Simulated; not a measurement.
# F8Ni2Pt2, PBE: a self-consistent calculation at fixed positions

Program: an electronic-structure code (development build), plane waves with its own PAW datasets. The cell is a known structure type with other elements put in, then strained and with its atoms displaced. It was generated, and needn't be a real material.

## Input

Lengths are in Å, energies in eV and positions fractional. Keys for the starting density, mixing and convergence are left out.

```yaml
crystal:
  lattice:
    - [-5.377661, -0.014789, 0.015951]
    - [-0.011593, -0.031908, 3.92445]
    - [0.013055, 6.782637, 1.906262]
  atoms:
    - { symbol: F, position: [0.997907, 0.076554, 0.845851] }
    - { symbol: F, position: [0.48466, 0.923484, 0.162032] }
    - { symbol: F, position: [0.2879, 0.677562, 0.664154] }
    - { symbol: F, position: [0.779169, 0.338945, 0.33496] }
    - { symbol: Ni, position: [0.004811, 0.584267, 0.830062], spin: 2.0 }
    - { symbol: Ni, position: [0.507409, 0.410997, 0.177356], spin: -2.0 }
    - { symbol: Pt, position: [0.536468, 0.142308, 0.692718] }
    - { symbol: Pt, position: [0.04547, 0.845085, 0.300085] }
    - { symbol: F, position: [0.796889, 0.705121, 0.597816] }
    - { symbol: F, position: [0.29723, 0.294651, 0.401199] }
    - { symbol: F, position: [0.168646, 0.463343, 0.065232] }
    - { symbol: F, position: [0.660174, 0.544956, 0.940439] }
kpoints:
  mp_grid: { grid: [4, 5, 3], shift: [0.0, 0.5, 0.5] }
magnetization:
  spin_polarized: true
scf:
  occupations: { method: fermi_dirac }
hamiltonian:
  pseudopotentials: { kind: paw }
  xc: pbe
basis:
  ecutwfc: 420
```

## Result

- Free energy: -43180.6810 eV per cell, -3598.3901 eV per atom (its zero depends on the PAW datasets)
- Energy extrapolated to zero smearing: -43180.5518 eV per cell
- Valence electrons: 128
- k-points at the start of the run: 31
- Spin: collinear
- Total spin moment of the cell: about -3.5 μB

Electrons near each atom are the smooth valence density's integral over a sphere (radii in Å: F 0.96, Ni 1.38, Pt 1.40). The spheres may overlap, only waves up to 11 Å⁻¹ are summed, and the values aren't ionic charges. The spin moments are the program's own, from other spheres that don't overlap.

| Atom | Electrons | Spin moment, μB |
|---|---|---|
| F 1 | 6.70 | 0.06 |
| F 2 | 6.70 | -0.11 |
| F 3 | 6.66 | -0.05 |
| F 4 | 6.69 | -0.18 |
| Ni 5 | 18.23 | 1.43 |
| Ni 6 | 18.51 | -1.56 |
| Pt 7 | 16.30 | -1.15 |
| Pt 8 | 16.31 | -1.17 |
| F 9 | 6.65 | -0.10 |
| F 10 | 6.67 | -0.20 |
| F 11 | 6.75 | -0.01 |
| F 12 | 6.74 | -0.03 |

Long-wave Fourier components of the smooth valence density, as its integral over the cell times exp(-iG·r), in electrons:

| h k l | d, Å | Re | Im |
|---|---|---|---|
| 0 0 1 | 6.798 | 6.77 | -1.05 |
| 1 0 0 | 5.378 | -0.82 | -1.19 |
| 1 0 -1 | 4.229 | 7.95 | -10.1 |
| 1 0 1 | 4.206 | -5.13 | 9.75 |
| 0 1 0 | 3.787 | -19.9 | 0.84 |
| 0 1 1 | 3.754 | -22.0 | 1.63 |
| 0 0 2 | 3.399 | -32.9 | -0.14 |
| 1 1 0 | 3.107 | 1.58 | 24.7 |
| 1 -1 0 | 3.086 | -3.00 | -26.8 |
| 1 1 1 | 3.084 | -1.99 | -27.3 |
| 1 -1 -1 | 3.072 | 5.15 | 25.9 |
| 0 1 -1 | 2.991 | -7.15 | -0.80 |
| 0 1 2 | 2.943 | -7.76 | -1.70 |
| 1 0 -2 | 2.880 | 3.21 | -38.1 |

This state isn't known to be the ground state.
